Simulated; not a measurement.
# BaThO3, HSE06 with spin-orbit coupling: a self-consistent calculation at fixed positions

Program: an electronic-structure code (development build), plane waves with its own PAW datasets. The cell matches entry 1010407 of the Crystallography Open Database, at 1.013 times its volume per atom.

## Input

Lengths are in Å, energies in eV and positions fractional. Keys for the starting density, mixing and convergence are left out.

```yaml
crystal:
  lattice:
    - [4.49877, 0.0, 0.0]
    - [0.0, 4.49877, 0.0]
    - [0.0, 0.0, 4.49877]
  atoms:
    - { symbol: Ba, position: [0.0, 0.0, 0.0] }
    - { symbol: Th, position: [0.5, 0.5, 0.5] }
    - { symbol: O, position: [0.5, 0.5, 0.0] }
    - { symbol: O, position: [0.0, 0.5, 0.5] }
    - { symbol: O, position: [0.5, 0.0, 0.5] }
kpoints:
  mp_grid: { grid: [2, 2, 2], shift: [0, 0, 0] }
magnetization:
  noncollinear: true
  spin_orbit: true
scf:
  occupations: { method: fermi_dirac, width: 0.0789 }
hamiltonian:
  pseudopotentials: { kind: paw_fr }
  xc: hse06
basis:
  ecutwfc: 420
```

## Result

The hybrid ran on the mesh above. Its free energy and density were then corrected to a 4×4×4 mesh, by adding the change that a PBE run showed between the two meshes.

- Free energy: -20931.4878 eV per cell, -4186.2976 eV per atom (its zero depends on the PAW datasets)
- Valence electrons: 40
- k-points at the start of the run: 4
- Spin: spinor wavefunctions, with every site's spin moment under 0.01 μB

Electrons near each atom are the smooth valence density's integral over a sphere (radii in Å: Ba 1.40, Th 1.40, O 0.95). The spheres may overlap, only waves up to 11 Å⁻¹ are summed, and the values aren't ionic charges.

| Atom | Electrons |
|---|---|
| Ba 1 | 7.28 |
| Th 2 | 8.89 |
| O 3 | 5.75 |
| O 4 | 5.75 |
| O 5 | 5.75 |

Long-wave Fourier components of the smooth valence density, as its integral over the cell times exp(-iG·r), in electrons:

| h k l | d, Å | Re | Im |
|---|---|---|---|
| 0 0 1 | 4.499 | -6.67 | 0.00 |
| 0 1 0 | 4.499 | -6.67 | 0.00 |
| 1 0 0 | 4.499 | -6.67 | 0.00 |
| 0 1 1 | 3.181 | 3.39 | 0.00 |
| 0 1 -1 | 3.181 | 3.39 | 0.00 |
| 1 0 1 | 3.181 | 3.39 | 0.00 |
| 1 0 -1 | 3.181 | 3.39 | 0.00 |
| 1 1 0 | 3.181 | 3.39 | 0.00 |
| 1 -1 0 | 3.181 | 3.39 | 0.00 |
| 1 1 1 | 2.597 | 12.0 | 0.00 |
| 1 1 -1 | 2.597 | 12.0 | 0.00 |
| 1 -1 1 | 2.597 | 12.0 | 0.00 |
| 1 -1 -1 | 2.597 | 12.0 | 0.00 |
| 0 0 2 | 2.249 | 14.2 | 0.00 |

This state isn't known to be the ground state.
